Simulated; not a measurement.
# CmO2, r2SCAN: a self-consistent calculation at fixed positions

Program: an electronic-structure code (development build), plane waves with its own PAW datasets. The cell is strained, with displaced atoms. It was generated, and needn't be a real material.

## Input

Lengths are in Å, energies in eV and positions fractional. Keys for the starting density, mixing and convergence are left out.

```yaml
crystal:
  lattice:
    - [-0.005903, 2.755761, 2.822093]
    - [2.696716, 0.047695, 2.768495]
    - [2.639626, 2.645073, 0.104786]
  atoms:
    - { symbol: Cm, position: [0.019487, 0.022471, 0.895174] }
    - { symbol: O, position: [0.287386, 0.254646, 0.160456] }
    - { symbol: O, position: [0.789705, 0.817871, 0.68329] }
kpoints:
  mp_grid: { grid: [6, 6, 6], shift: [0.5, 0.5, 0.5] }
magnetization:
  spin_polarized: false
scf:
  occupations: { method: cold, width: 0.1446 }
hamiltonian:
  pseudopotentials: { kind: paw }
  xc: r2scan
basis:
  ecutwfc: 500
```

## Result

- Free energy: -17335.2723 eV per cell, -5778.4241 eV per atom (its zero depends on the PAW datasets)
- Energy extrapolated to zero smearing: -17335.2723 eV per cell
- Valence electrons: 30
- k-points at the start of the run: 108
- Spin: not polarised

Electrons near each atom are the smooth valence density's integral over a sphere (radii in Å: Cm 1.40, O 0.95). The spheres may overlap, only waves up to 11 Å⁻¹ are summed, and the values aren't ionic charges.

| Atom | Electrons |
|---|---|
| Cm 1 | 15.57 |
| O 2 | 5.71 |
| O 3 | 5.74 |

Long-wave Fourier components of the smooth valence density, as the integral over the cell of the density times exp(-iG·r), in electrons:

| h k l | d, Å | Re | Im |
|---|---|---|---|
| 1 0 0 | 3.178 | 10.1 | -1.28 |
| 1 1 1 | 3.167 | 6.72 | 3.81 |
| 0 1 0 | 3.096 | 11.5 | -1.81 |
| 0 0 1 | 3.009 | 8.15 | 6.15 |
| 1 1 0 | 2.739 | 0.89 | 1.54 |
| 1 0 1 | 2.673 | -0.87 | 2.25 |
| 0 1 1 | 2.670 | -0.52 | 2.06 |
| 2 1 1 | 1.972 | 10.6 | 0.12 |
| 1 2 1 | 1.931 | 9.90 | 0.20 |
| 1 -1 0 | 1.912 | 10.5 | 0.02 |
| 1 0 -1 | 1.893 | 7.57 | -7.11 |
| 1 1 2 | 1.866 | 6.81 | 6.59 |
| 0 1 -1 | 1.859 | 7.28 | -6.87 |
| 2 2 1 | 1.677 | 5.51 | -0.46 |

This state isn't known to be the ground state. Spin polarisation was switched off, and a magnetic state may lie much lower.
